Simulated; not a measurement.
# In2NaY5, a composed functional: a self-consistent calculation at fixed positions

Program: an electronic-structure code (development build), plane waves with its own PAW datasets. The cell is a crystal's, with a point defect. It was generated, and needn't be a real material.

## Input

Lengths are in Å, energies in eV and positions fractional. Keys for the starting density, mixing and convergence are left out.

```yaml
crystal:
  lattice:
    - [4.664509, -0.013809, -4.610649]
    - [-0.046104, 4.785821, -0.032295]
    - [4.550608, -0.078399, 4.496748]
  atoms:
    - { symbol: In, position: [0.985302, 0.022078, 0.986075] }
    - { symbol: In, position: [0.498437, 0.995642, 0.503151] }
    - { symbol: Na, position: [0.292127, 0.468563, 0.76741] }
    - { symbol: "Y", position: [0.738428, 0.533278, 0.25125] }
    - { symbol: "Y", position: [0.998469, 0.038341, 0.505922] }
    - { symbol: "Y", position: [0.515793, 0.004805, 0.991591] }
    - { symbol: "Y", position: [0.283428, 0.505884, 0.248156] }
    - { symbol: "Y", position: [0.737574, 0.46432, 0.742629] }
kpoints:
  mp_grid: { grid: [3, 4, 3], shift: [0.5, 0.0, 0.0] }
magnetization:
  spin_polarized: false
scf:
  occupations: { method: fermi_dirac, width: 0.0982 }
  lower_state_search: "off"
hamiltonian:
  pseudopotentials: { kind: paw }
  xc: { exchange: { rpw86: 0.59, rpbe: 0.41 }, correlation: lyp }
basis:
  ecutwfc: 420
```

## Result

- Free energy: -32110.0569 eV per cell, -4013.7571 eV per atom (its zero depends on the PAW datasets)
- Energy extrapolated to zero smearing: -32109.9329 eV per cell
- Valence electrons: 90
- k-points at the start of the run: 19
- Spin: not polarised

Electrons near each atom are the smooth valence density's integral over a sphere (radii in Å: In 1.40, Na 1.40, Y 1.40). The spheres may overlap, only waves up to 11 Å⁻¹ are summed, and the values aren't ionic charges.

| Atom | Electrons |
|---|---|
| In 1 | 11.66 |
| In 2 | 11.72 |
| Na 3 | 8.51 |
| Y 4 | 9.09 |
| Y 5 | 8.99 |
| Y 6 | 9.08 |
| Y 7 | 9.01 |
| Y 8 | 9.09 |

Long-wave Fourier components of the smooth valence density, as its integral over the cell times exp(-iG·r), in electrons:

| h k l | d, Å | Re | Im |
|---|---|---|---|
| 1 0 0 | 6.558 | -5.49 | 3.32 |
| 0 0 1 | 6.396 | 0.48 | 1.12 |
| 0 1 0 | 4.785 | 5.18 | -4.62 |
| 1 0 1 | 4.606 | 4.35 | 0.57 |
| 1 0 -1 | 4.552 | 4.84 | 0.28 |
| 0 1 -1 | 3.876 | -5.21 | -1.48 |
| 1 -1 0 | 3.873 | 4.85 | 4.37 |
| 1 1 0 | 3.858 | 3.13 | -0.80 |
| 0 1 1 | 3.788 | 4.33 | 0.94 |
| 1 -1 1 | 3.352 | 4.87 | 1.79 |
| 1 1 -1 | 3.322 | 6.56 | 1.10 |
| 1 1 1 | 3.286 | 3.67 | 5.10 |
| 2 0 0 | 3.279 | 5.14 | 4.70 |
| 1 -1 -1 | 3.275 | 5.88 | 1.70 |

This state isn't known to be the ground state.
